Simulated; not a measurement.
# CsGdS2, r2SCAN: a self-consistent calculation at fixed positions

Program: an electronic-structure code (development build), plane waves with its own PAW datasets. The cell is a known structure type with other elements put in, at an estimated volume. It was generated, and needn't be a real material.

## Input

Lengths are in Å, energies in eV and positions fractional. Keys for the starting density, mixing and convergence are left out.

```yaml
crystal:
  lattice:
    - [4.119655, 0.0, 0.0]
    - [-2.059828, 3.567738, 0.0]
    - [-2.059828, 1.189249, 7.666308]
  atoms:
    - { symbol: Cs, position: [0.0, 0.0, 0.0] }
    - { symbol: Gd, position: [0.5, 0.5, 0.5] }
    - { symbol: S, position: [0.2324, 0.7676, 0.6972] }
    - { symbol: S, position: [0.7676, 0.2324, 0.3028] }
kpoints:
  mp_grid: { grid: [5, 5, 3], shift: [0.0, 0.0, 0.5] }
magnetization:
  spin_polarized: false
scf:
  occupations: { method: methfessel_paxton, width: 0.0113 }
hamiltonian:
  pseudopotentials: { kind: paw }
  xc: r2scan
basis:
  ecutwfc: 500
```

## Result

- Free energy: -16843.4027 eV per cell, -4210.8507 eV per atom (its zero depends on the PAW datasets)
- Energy extrapolated to zero smearing: -16843.4027 eV per cell
- Valence electrons: 39
- k-points at the start of the run: 38 (the crystal's symmetry wasn't imposed)
- Spin: not polarised

Electrons near each atom are the smooth valence density's integral over a sphere (radii in Å: Cs 1.40, Gd 1.40, S 1.32). The spheres may overlap, only waves up to 11 Å⁻¹ are summed, and the values aren't ionic charges.

| Atom | Electrons |
|---|---|
| Cs 1 | 6.73 |
| Gd 2 | 15.71 |
| S 3 | 5.39 |
| S 4 | 5.39 |

Long-wave Fourier components of the smooth valence density, as its integral over the cell times exp(-iG·r), in electrons:

| h k l | d, Å | Re | Im |
|---|---|---|---|
| 0 0 1 | 7.666 | -12.3 | 0.00 |
| 0 0 2 | 3.833 | 10.9 | 0.00 |
| 0 1 0 | 3.526 | -7.03 | 0.00 |
| 1 -1 -1 | 3.526 | -7.03 | 0.00 |
| 1 0 0 | 3.526 | -7.03 | 0.00 |
| 0 1 1 | 3.408 | 8.90 | 0.00 |
| 1 -1 0 | 3.408 | 8.90 | 0.00 |
| 1 0 -1 | 3.408 | 8.90 | 0.00 |
| 0 1 -1 | 3.031 | 18.6 | 0.00 |
| 1 -1 -2 | 3.031 | 18.6 | 0.00 |
| 1 0 1 | 3.031 | 18.6 | 0.00 |
| 0 1 2 | 2.819 | -4.81 | 0.00 |
| 1 -1 1 | 2.819 | -4.81 | 0.00 |
| 1 0 -2 | 2.819 | -4.81 | 0.00 |

This state isn't known to be the ground state.
